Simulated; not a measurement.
# SnPd2Sc, a composed functional: a self-consistent calculation at fixed positions

Program: an electronic-structure code (development build), plane waves with its own PAW datasets. The cell is strained, with displaced atoms. It was generated, and needn't be a real material.

## Input

Lengths are in Å, energies in eV and positions fractional. Keys for the starting density, mixing and convergence are left out.

```yaml
crystal:
  lattice:
    - [0.003022, 3.080637, 3.169279]
    - [3.114042, -0.021366, 3.193667]
    - [3.114641, 3.105624, -0.021965]
  atoms:
    - { symbol: Sn, position: [0.512245, 0.469598, 0.50837] }
    - { symbol: Pd, position: [0.198369, 0.250782, 0.264072] }
    - { symbol: Pd, position: [0.752087, 0.772977, 0.785575] }
    - { symbol: Sc, position: [0.865054, 0.068813, 0.051262] }
kpoints:
  mp_grid: { grid: [5, 5, 5], shift: [0.0, 0.5, 0.5] }
magnetization:
  spin_polarized: false
scf:
  occupations: { method: cold, width: 0.1249 }
  lower_state_search: "off"
hamiltonian:
  pseudopotentials: { kind: paw }
  xc: { exchange: r2scan, correlation: pbe }
basis:
  ecutwfc: 500
```

## Result

- Free energy: -22151.0333 eV per cell, -5537.7583 eV per atom (its zero depends on the PAW datasets)
- Energy extrapolated to zero smearing: -22151.0348 eV per cell
- Valence electrons: 61
- k-points at the start of the run: 63
- Spin: not polarised

Electrons near each atom are the smooth valence density's integral over a sphere (radii in Å: Sn 1.40, Pd 1.40, Sc 1.40). The spheres may overlap, only waves up to 11 Å⁻¹ are summed, and the values aren't ionic charges.

| Atom | Electrons |
|---|---|
| Sn 1 | 12.72 |
| Pd 2 | 17.72 |
| Pd 3 | 17.71 |
| Sc 4 | 10.05 |

Long-wave Fourier components of the smooth valence density, as the integral over the cell of the density times exp(-iG·r), in electrons:

| h k l | d, Å | Re | Im |
|---|---|---|---|
| 0 0 1 | 3.639 | -0.71 | -2.12 |
| 0 1 0 | 3.638 | -0.78 | -5.04 |
| 1 1 1 | 3.605 | -10.1 | 0.71 |
| 1 0 0 | 3.601 | -0.17 | 6.93 |
| 1 1 0 | 3.192 | -9.09 | 1.78 |
| 0 1 1 | 3.113 | -10.2 | 2.14 |
| 1 0 1 | 3.104 | -9.40 | 2.23 |
| 0 1 -1 | 2.242 | 27.8 | 2.34 |
| 1 2 1 | 2.229 | 26.0 | -2.45 |
| 1 0 -1 | 2.228 | 24.1 | 9.42 |
| 2 1 1 | 2.209 | 23.7 | 4.83 |
| 1 1 2 | 2.199 | 25.6 | -4.59 |
| 1 -1 0 | 2.196 | 23.3 | 6.70 |
| 1 2 0 | 1.923 | -5.12 | -1.54 |

This state isn't known to be the ground state.
